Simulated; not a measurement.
# O8Ta2In2, r2SCAN: a self-consistent calculation at fixed positions

Program: an electronic-structure code (development build), plane waves with its own PAW datasets. The cell is strained, with displaced atoms. It was generated, and needn't be a real material.

## Input

Lengths are in Å, energies in eV and positions fractional. Keys for the starting density, mixing and convergence are left out.

```yaml
crystal:
  lattice:
    - [4.983094, 0.000123, 0.000655]
    - [0.000147, 5.958965, -3.7e-05]
    - [-0.13162, -3.6e-05, 5.319863]
  atoms:
    - { symbol: O, position: [0.247194, 0.119375, 0.605313] }
    - { symbol: O, position: [0.737588, 0.10277, 0.898708] }
    - { symbol: O, position: [0.771264, 0.895364, 0.385797] }
    - { symbol: O, position: [0.247931, 0.889021, 0.098574] }
    - { symbol: O, position: [0.297501, 0.396379, 0.067926] }
    - { symbol: O, position: [0.718623, 0.399325, 0.448689] }
    - { symbol: O, position: [0.703717, 0.585228, 0.93828] }
    - { symbol: O, position: [0.299879, 0.617891, 0.568726] }
    - { symbol: Ta, position: [0.489981, 0.673514, 0.246443] }
    - { symbol: Ta, position: [0.510237, 0.308416, 0.738277] }
    - { symbol: In, position: [0.985122, 0.190778, 0.244775] }
    - { symbol: In, position: [0.004248, 0.834191, 0.735959] }
kpoints:
  mp_grid: { grid: [4, 3, 4], shift: [0.5, 0.5, 0.0] }
magnetization:
  spin_polarized: false
scf:
  occupations: { method: fermi_dirac, width: 0.1201 }
  lower_state_search: "off"
hamiltonian:
  pseudopotentials: { kind: paw }
  xc: r2scan
basis:
  ecutwfc: 500
```

## Result

- Free energy: -35670.4594 eV per cell, -2972.5383 eV per atom (its zero depends on the PAW datasets)
- Energy extrapolated to zero smearing: -35670.4594 eV per cell
- Valence electrons: 100
- k-points at the start of the run: 24
- Spin: not polarised

Electrons near each atom are the smooth valence density's integral over a sphere (radii in Å: O 0.95, Ta 1.40, In 1.40). The spheres may overlap, only waves up to 11 Å⁻¹ are summed, and the values aren't ionic charges.

| Atom | Electrons |
|---|---|
| O 1 | 5.79 |
| O 2 | 5.79 |
| O 3 | 5.71 |
| O 4 | 5.73 |
| O 5 | 5.73 |
| O 6 | 5.79 |
| O 7 | 5.72 |
| O 8 | 5.74 |
| Ta 9 | 11.42 |
| Ta 10 | 11.79 |
| In 11 | 11.32 |
| In 12 | 11.31 |

Long-wave Fourier components of the smooth valence density, as the integral over the cell of the density times exp(-iG·r), in electrons:

| h k l | d, Å | Re | Im |
|---|---|---|---|
| 0 1 0 | 5.959 | 0.26 | -1.41 |
| 0 0 1 | 5.320 | -0.75 | 0.14 |
| 1 0 0 | 4.982 | -4.30 | 0.79 |
| 0 1 -1 | 3.969 | -2.21 | -1.93 |
| 0 1 1 | 3.969 | 1.87 | 1.29 |
| 1 1 0 | 3.822 | 21.3 | 0.04 |
| 1 -1 0 | 3.822 | 16.5 | -0.28 |
| 1 0 -1 | 3.682 | -1.53 | 0.84 |
| 1 0 1 | 3.592 | -1.00 | -1.03 |
| 1 1 -1 | 3.132 | 22.0 | -0.86 |
| 1 -1 -1 | 3.132 | -25.8 | 1.09 |
| 1 1 1 | 3.077 | -23.9 | -0.62 |
| 1 -1 1 | 3.076 | 25.3 | 1.25 |
| 0 2 0 | 2.979 | -8.89 | 0.68 |

This state isn't known to be the ground state.
